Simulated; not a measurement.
# Rh16Ti16, PBE: a self-consistent calculation at fixed positions

Program: an electronic-structure code (development build), plane waves with its own PAW datasets. The cell is strained, with displaced atoms. It was generated, and needn't be a real material.

## Input

Lengths are in Å, energies in eV and positions fractional. Keys for the starting density, mixing and convergence are left out.

```yaml
crystal:
  lattice:
    - [8.192792, -0.142568, 0.144546]
    - [-0.142568, 8.318232, -0.079612]
    - [0.116177, -0.063987, 6.607287]
  atoms:
    - { symbol: Rh, position: [0.002137, 0.994597, 0.998297] }
    - { symbol: Rh, position: [0.002684, 0.002025, 0.499048] }
    - { symbol: Rh, position: [0.998717, 0.501549, 0.501212] }
    - { symbol: Rh, position: [0.02143, 0.504089, 0.988935] }
    - { symbol: Rh, position: [0.48348, 0.993705, 0.998606] }
    - { symbol: Rh, position: [0.499993, 0.991996, 0.502607] }
    - { symbol: Rh, position: [0.506534, 0.491618, 0.50853] }
    - { symbol: Rh, position: [0.500204, 0.487423, 0.991582] }
    - { symbol: Ti, position: [0.998019, 0.231136, 0.260476] }
    - { symbol: Ti, position: [0.00146, 0.247817, 0.762667] }
    - { symbol: Ti, position: [0.000914, 0.756568, 0.750563] }
    - { symbol: Ti, position: [0.988485, 0.753026, 0.262901] }
    - { symbol: Ti, position: [0.499218, 0.247824, 0.254813] }
    - { symbol: Ti, position: [0.503346, 0.248966, 0.752334] }
    - { symbol: Ti, position: [0.506992, 0.764106, 0.743435] }
    - { symbol: Ti, position: [0.499459, 0.751346, 0.243052] }
    - { symbol: Ti, position: [0.239765, 0.985905, 0.256873] }
    - { symbol: Ti, position: [0.251889, 0.999124, 0.755375] }
    - { symbol: Ti, position: [0.240571, 0.496608, 0.753558] }
    - { symbol: Ti, position: [0.250982, 0.517568, 0.260053] }
    - { symbol: Ti, position: [0.742241, 0.991635, 0.236869] }
    - { symbol: Ti, position: [0.752705, 0.990907, 0.745302] }
    - { symbol: Ti, position: [0.747733, 0.497616, 0.755741] }
    - { symbol: Ti, position: [0.740043, 0.488833, 0.24769] }
    - { symbol: Rh, position: [0.24903, 0.255534, 0.50844] }
    - { symbol: Rh, position: [0.242718, 0.239081, 0.999333] }
    - { symbol: Rh, position: [0.242976, 0.758876, 0.996355] }
    - { symbol: Rh, position: [0.246506, 0.742718, 0.477216] }
    - { symbol: Rh, position: [0.778806, 0.257594, 0.504293] }
    - { symbol: Rh, position: [0.755458, 0.253694, 0.001139] }
    - { symbol: Rh, position: [0.748429, 0.738083, 0.008213] }
    - { symbol: Rh, position: [0.75201, 0.738664, 0.499937] }
kpoints:
  mp_grid: { grid: [3, 2, 3], shift: [0.0, 0.0, 0.5] }
magnetization:
  spin_polarized: false
scf:
  occupations: { method: fermi_dirac }
  lower_state_search: "off"
hamiltonian:
  pseudopotentials: { kind: paw }
  xc: pbe
basis:
  ecutwfc: 420
```

## Result

- Free energy: -142461.8807 eV per cell, -4451.9338 eV per atom (its zero depends on the PAW datasets)
- Energy extrapolated to zero smearing: -142461.3640 eV per cell
- Valence electrons: 464
- k-points at the start of the run: 10
- Spin: not polarised

Electrons near each atom are the smooth valence density's integral over a sphere (radii in Å: Rh 1.40, Ti 1.40). The spheres may overlap, only waves up to 11 Å⁻¹ are summed, and the values aren't ionic charges.

| Atom | Electrons |
|---|---|
| Rh 1 | 16.62 |
| Rh 2 | 16.63 |
| Rh 3 | 16.56 |
| Rh 4 | 16.56 |
| Rh 5 | 16.58 |
| Rh 6 | 16.54 |
| Rh 7 | 16.53 |
| Rh 8 | 16.53 |
| Ti 9 | 11.34 |
| Ti 10 | 11.37 |
| Ti 11 | 11.28 |
| Ti 12 | 11.35 |
| Ti 13 | 11.14 |
| Ti 14 | 11.22 |
| Ti 15 | 11.25 |
| Ti 16 | 11.28 |
| Ti 17 | 11.37 |
| Ti 18 | 11.35 |
| Ti 19 | 11.34 |
| Ti 20 | 11.30 |
| Ti 21 | 11.19 |
| Ti 22 | 11.19 |
| Ti 23 | 11.32 |
| Ti 24 | 11.27 |
| Rh 25 | 16.51 |
| Rh 26 | 16.53 |
| Rh 27 | 16.60 |
| Rh 28 | 16.65 |
| Rh 29 | 16.59 |
| Rh 30 | 16.54 |
| Rh 31 | 16.57 |
| Rh 32 | 16.59 |

Long-wave Fourier components of the smooth valence density, as its integral over the cell times exp(-iG·r), in electrons:

| h k l | d, Å | Re | Im |
|---|---|---|---|
| 0 1 0 | 8.313 | 0.73 | 2.51 |
| 1 0 0 | 8.185 | 5.23 | -2.30 |
| 0 0 1 | 6.603 | -0.12 | 1.90 |
| 1 -1 0 | 5.934 | 0.62 | -3.26 |
| 1 1 0 | 5.736 | 1.97 | -5.88 |
| 1 0 1 | 5.229 | -2.31 | -2.18 |
| 0 1 -1 | 5.218 | -1.71 | 1.86 |
| 0 1 1 | 5.125 | 8.78 | -2.54 |
| 1 0 -1 | 5.054 | -2.11 | -2.98 |
| 1 -1 1 | 4.500 | -0.16 | -2.28 |
| 1 1 1 | 4.356 | 0.70 | -6.03 |
| 1 -1 -1 | 4.332 | -0.05 | -4.60 |
| 1 1 -1 | 4.306 | 0.77 | 6.20 |
| 0 2 0 | 4.157 | 0.12 | 6.64 |

This state isn't known to be the ground state.
